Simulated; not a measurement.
# VN, HSE06: a self-consistent calculation at fixed positions

Program: an electronic-structure code (development build), plane waves with its own PAW datasets. The cell matches entry 1011318 of the Crystallography Open Database, at 0.903 times its volume per atom.

## Input

Lengths are in Å, energies in eV and positions fractional. Keys for the starting density, mixing and convergence are left out.

```yaml
crystal:
  lattice:
    - [0.0, 2.068357, 2.068357]
    - [2.068357, 0.0, 2.068357]
    - [2.068357, 2.068357, 0.0]
  atoms:
    - { symbol: V, position: [0.5, 0.5, 0.5], spin: 1.4 }
    - { symbol: "N", position: [0.0, 0.0, 0.0], spin: 0.0 }
  symmetry: { detect: false, time_reversal: true }
kpoints:
  mp_grid: { grid: [7, 7, 7], shift: [0, 0, 0] }
magnetization:
  spin_polarized: true
scf:
  occupations: { method: fermi_dirac }
hamiltonian:
  pseudopotentials: { kind: paw }
  xc: hse06
basis:
  ecutwfc: 420
```

## Result

- Free energy: -3297.0599 eV per cell, -1648.5299 eV per atom (its zero depends on the PAW datasets)
- Valence electrons: 18
- Spin: collinear
- Total spin moment of the cell: about 1.8 μB

Electrons near each atom are the smooth valence density's integral over a sphere (radii in Å: V 1.40, N 1.02). The spheres may overlap, only waves up to 11 Å⁻¹ are summed, and the values aren't ionic charges. The spin moments are the program's own, from other spheres that don't overlap.

| Atom | Electrons | Spin moment, μB |
|---|---|---|
| V 1 | 12.98 | 1.40 |
| N 2 | 5.14 | 0.04 |

Long-wave Fourier components of the smooth valence density, as its integral over the cell times exp(-iG·r), in electrons:

| h k l | d, Å | Re | Im |
|---|---|---|---|
| 0 0 1 | 2.388 | -4.12 | 0.00 |
| 0 1 0 | 2.388 | -4.12 | 0.00 |
| 1 0 0 | 2.388 | -4.17 | 0.00 |
| 1 1 1 | 2.388 | -4.12 | 0.00 |
| 0 1 1 | 2.068 | 8.17 | 0.00 |
| 1 0 1 | 2.068 | 8.14 | 0.00 |
| 1 1 0 | 2.068 | 8.17 | 0.00 |
| 0 1 -1 | 1.462 | 4.42 | 0.00 |
| 1 0 -1 | 1.462 | 4.62 | 0.00 |
| 1 1 2 | 1.462 | 4.42 | 0.00 |
| 1 -1 0 | 1.462 | 4.61 | 0.00 |
| 1 2 1 | 1.462 | 4.43 | 0.00 |
| 2 1 1 | 1.462 | 4.61 | 0.00 |
| 0 1 2 | 1.247 | -2.02 | 0.00 |

This state isn't known to be the ground state. A hybrid can settle in a wrong state on a partly filled d or f shell, so these values are doubtful.
